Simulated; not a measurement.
# Cu2N2, PBE +U: a self-consistent calculation at fixed positions

Program: an electronic-structure code (development build), plane waves with its own PAW datasets. The cell is a known structure type with other elements put in, at an estimated volume. It was generated, and needn't be a real material.

## Input

Lengths are in Å, energies in eV and positions fractional. Keys for the starting density, mixing and convergence are left out.

```yaml
crystal:
  lattice:
    - [4.05575829, 2.02787914, 2.02787914]
    - [2.02787914, 4.05575829, 2.02787914]
    - [2.02787914, 2.02787914, 4.05575829]
  atoms:
    - { symbol: Cu, position: [0.0, 0.0, 0.0], spin: 2.0 }
    - { symbol: Cu, position: [0.5, 0.5, 0.5], spin: -2.0 }
    - { symbol: "N", position: [0.25, 0.25, 0.25] }
    - { symbol: "N", position: [0.75, 0.75, 0.75] }
kpoints:
  mp_grid: { grid: [7, 7, 7], shift: [0.5, 0.5, 0.5] }
magnetization:
  spin_polarized: true
scf:
  occupations: { method: gaussian, width: 0.0211 }
  lower_state_search: "off"
hamiltonian:
  pseudopotentials: { kind: paw }
  xc: pbe
  hubbard:
    projectors: all-electron-ortho-atomic
    sites: [{ species: Cu, l: d, u_eff: 1.94 }]
basis:
  ecutwfc: 420
```

## Result

- Free energy: -14012.8970 eV per cell, -3503.2242 eV per atom (its zero depends on the PAW datasets)
- Energy extrapolated to zero smearing: -14012.8967 eV per cell
- Valence electrons: 48
- k-points at the start of the run: 44
- Spin: collinear, with every site's spin moment under 0.01 μB

Electrons near each atom are the smooth valence density's integral over a sphere (radii in Å: Cu 1.40, N 1.02). The spheres may overlap, only waves up to 11 Å⁻¹ are summed, and the values aren't ionic charges.

| Atom | Electrons |
|---|---|
| Cu 1 | 19.26 |
| Cu 2 | 19.26 |
| N 3 | 4.83 |
| N 4 | 4.83 |

Long-wave Fourier components of the smooth valence density, as its integral over the cell times exp(-iG·r), in electrons:

| h k l | d, Å | Re | Im |
|---|---|---|---|
| 0 1 1 | 2.342 | 20.2 | 0.00 |
| 1 0 1 | 2.342 | 20.2 | 0.00 |
| 1 1 0 | 2.342 | 20.2 | 0.00 |
| 2 2 2 | 2.342 | 20.2 | 0.00 |
| 1 2 1 | 2.028 | 27.1 | 0.00 |
| 2 1 1 | 2.028 | 27.1 | 0.00 |
| 1 1 2 | 2.028 | 27.1 | 0.00 |
| 0 1 -1 | 1.434 | 18.0 | 0.00 |
| 1 0 -1 | 1.434 | 18.0 | 0.00 |
| 1 -1 0 | 1.434 | 18.0 | 0.00 |
| 3 2 3 | 1.434 | 18.0 | 0.00 |
| 3 3 2 | 1.434 | 18.0 | 0.00 |
| 2 3 3 | 1.434 | 18.0 | 0.00 |
| 0 2 0 | 1.223 | 11.9 | 0.00 |

This state isn't known to be the ground state.
